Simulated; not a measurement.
# Sn2Co2F12, a composed functional: a self-consistent calculation at fixed positions

Program: an electronic-structure code (development build), plane waves with its own PAW datasets. The cell is a known structure type with other elements put in, at an estimated volume. It was generated, and needn't be a real material.

## Input

Lengths are in Å, energies in eV and positions fractional. Keys for the starting density, mixing and convergence are left out.

```yaml
crystal:
  lattice:
    - [6.52081158, 0.0, 0.0]
    - [0.0, 5.17796933, 0.0]
    - [-2.83133887, 0.0, 6.2885661]
  atoms:
    - { symbol: Sn, position: [0.75, 0.031, 0.25] }
    - { symbol: Sn, position: [0.25, 0.969, 0.75] }
    - { symbol: Co, position: [0.75, 0.48265, 0.75] }
    - { symbol: Co, position: [0.25, 0.51735, 0.25] }
    - { symbol: F, position: [0.6795, 0.205, 0.9173] }
    - { symbol: F, position: [0.8205, 0.205, 0.5827] }
    - { symbol: F, position: [0.3205, 0.795, 0.0827] }
    - { symbol: F, position: [0.1795, 0.795, 0.4173] }
    - { symbol: F, position: [0.9184, 0.6849, 0.0332] }
    - { symbol: F, position: [0.5816, 0.6849, 0.4668] }
    - { symbol: F, position: [0.0816, 0.3151, 0.9668] }
    - { symbol: F, position: [0.4184, 0.3151, 0.5332] }
    - { symbol: F, position: [0.5101, 0.6842, 0.8082] }
    - { symbol: F, position: [0.9899, 0.6842, 0.6918] }
    - { symbol: F, position: [0.4899, 0.3158, 0.1918] }
    - { symbol: F, position: [0.0101, 0.3158, 0.3082] }
kpoints:
  mp_grid: { grid: [3, 4, 3], shift: [0.0, 0.0, 0.5] }
magnetization:
  spin_polarized: false
scf:
  occupations: { method: fermi_dirac }
  lower_state_search: "off"
hamiltonian:
  pseudopotentials: { kind: paw }
  xc:
    exchange: { pbe: { weight: 1.0, kappa: 1.112, mu: 0.274 } }
    correlation: pbe
basis:
  ecutwfc: 420
```

## Result

- Free energy: -32222.6883 eV per cell, -2013.9180 eV per atom (its zero depends on the PAW datasets)
- Energy extrapolated to zero smearing: -32222.4258 eV per cell
- Valence electrons: 146
- k-points at the start of the run: 15
- Spin: not polarised

Electrons near each atom are the smooth valence density's integral over a sphere (radii in Å: Sn 1.40, Co 1.39, F 0.96). The spheres may overlap, only waves up to 11 Å⁻¹ are summed, and the values aren't ionic charges.

| Atom | Electrons |
|---|---|
| Sn 1 | 11.84 |
| Sn 2 | 11.84 |
| Co 3 | 16.34 |
| Co 4 | 16.34 |
| F 5 | 6.65 |
| F 6 | 6.65 |
| F 7 | 6.65 |
| F 8 | 6.65 |
| F 9 | 6.61 |
| F 10 | 6.61 |
| F 11 | 6.61 |
| F 12 | 6.61 |
| F 13 | 6.67 |
| F 14 | 6.67 |
| F 15 | 6.67 |
| F 16 | 6.67 |

Long-wave Fourier components of the smooth valence density, as the integral over the cell of the density times exp(-iG·r), in electrons:

| h k l | d, Å | Re | Im |
|---|---|---|---|
| 1 0 -1 | 5.624 | 21.5 | 0.00 |
| 0 1 0 | 5.178 | -21.4 | 0.00 |
| 0 1 1 | 3.997 | -5.40 | 0.00 |
| 0 1 -1 | 3.997 | 5.40 | 0.00 |
| 1 1 0 | 3.905 | 15.4 | 0.00 |
| 1 -1 0 | 3.905 | -15.4 | 0.00 |
| 1 1 -1 | 3.809 | -49.0 | 0.00 |
| 1 -1 -1 | 3.809 | -49.0 | 0.00 |
| 1 0 1 | 3.639 | -15.0 | 0.00 |
| 0 0 2 | 3.144 | -26.5 | 0.00 |
| 1 1 1 | 2.977 | 30.4 | 0.00 |
| 1 -1 1 | 2.977 | 30.4 | 0.00 |
| 2 0 0 | 2.973 | -21.2 | 0.00 |
| 1 1 -2 | 2.853 | -16.2 | 0.00 |

This state isn't known to be the ground state. Spin polarisation was switched off, and a magnetic state may lie much lower.
